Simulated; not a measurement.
# F4CdV, PBE: a self-consistent calculation at fixed positions

Program: an electronic-structure code (development build), plane waves with its own PAW datasets. The cell is a crystal's, with a point defect. It was generated, and needn't be a real material.

## Input

Lengths are in Å, energies in eV and positions fractional. Keys for the starting density, mixing and convergence are left out.

```yaml
crystal:
  lattice:
    - [5.179007, 0.010526, -0.076418]
    - [0.010526, 4.833923, 0.102209]
    - [-0.05147, 0.068842, 3.308467]
  atoms:
    - { symbol: F, position: [0.258956, 0.317892, 0.027069] }
    - { symbol: F, position: [0.177347, 0.80115, 0.497679] }
    - { symbol: F, position: [0.708432, 0.707959, 0.974942] }
    - { symbol: F, position: [0.807846, 0.227124, 0.487793] }
    - { symbol: Cd, position: [0.002138, 0.992283, 0.014859] }
    - { symbol: V, position: [0.52929, 0.50478, 0.554951] }
kpoints:
  mp_grid: { grid: [4, 4, 5], shift: [0.0, 0.0, 0.0] }
magnetization:
  spin_polarized: false
scf:
  occupations: { method: fermi_dirac }
  lower_state_search: "off"
hamiltonian:
  pseudopotentials: { kind: paw }
  xc: pbe
basis:
  ecutwfc: 420
```

## Result

- Free energy: -14400.2048 eV per cell, -2400.0341 eV per atom (its zero depends on the PAW datasets)
- Energy extrapolated to zero smearing: -14400.0570 eV per cell
- Valence electrons: 61
- k-points at the start of the run: 42
- Spin: not polarised

Electrons near each atom are the smooth valence density's integral over a sphere (radii in Å: F 0.96, Cd 1.40, V 1.40). The spheres may overlap, only waves up to 11 Å⁻¹ are summed, and the values aren't ionic charges.

| Atom | Electrons |
|---|---|
| F 1 | 6.70 |
| F 2 | 6.75 |
| F 3 | 6.75 |
| F 4 | 6.73 |
| Cd 5 | 19.01 |
| V 6 | 11.99 |

Long-wave Fourier components of the smooth valence density, as its integral over the cell times exp(-iG·r), in electrons:

| h k l | d, Å | Re | Im |
|---|---|---|---|
| 1 0 0 | 5.177 | 9.63 | 1.72 |
| 0 1 0 | 4.831 | 4.78 | 1.17 |
| 1 1 0 | 3.541 | 25.0 | -2.13 |
| 1 -1 0 | 3.523 | 25.7 | -1.49 |
| 0 0 1 | 3.305 | 5.76 | 1.08 |
| 1 0 -1 | 2.825 | 16.3 | 2.31 |
| 0 1 1 | 2.783 | 12.3 | -2.93 |
| 1 0 1 | 2.748 | 12.2 | -5.98 |
| 0 1 -1 | 2.676 | 15.7 | 4.53 |
| 2 0 0 | 2.589 | 3.02 | -5.66 |
| 1 -1 -1 | 2.475 | 21.1 | 1.36 |
| 1 1 1 | 2.428 | -11.5 | 2.96 |
| 0 2 0 | 2.415 | 2.85 | 3.39 |
| 1 1 -1 | 2.404 | -13.8 | 1.13 |

This state isn't known to be the ground state.
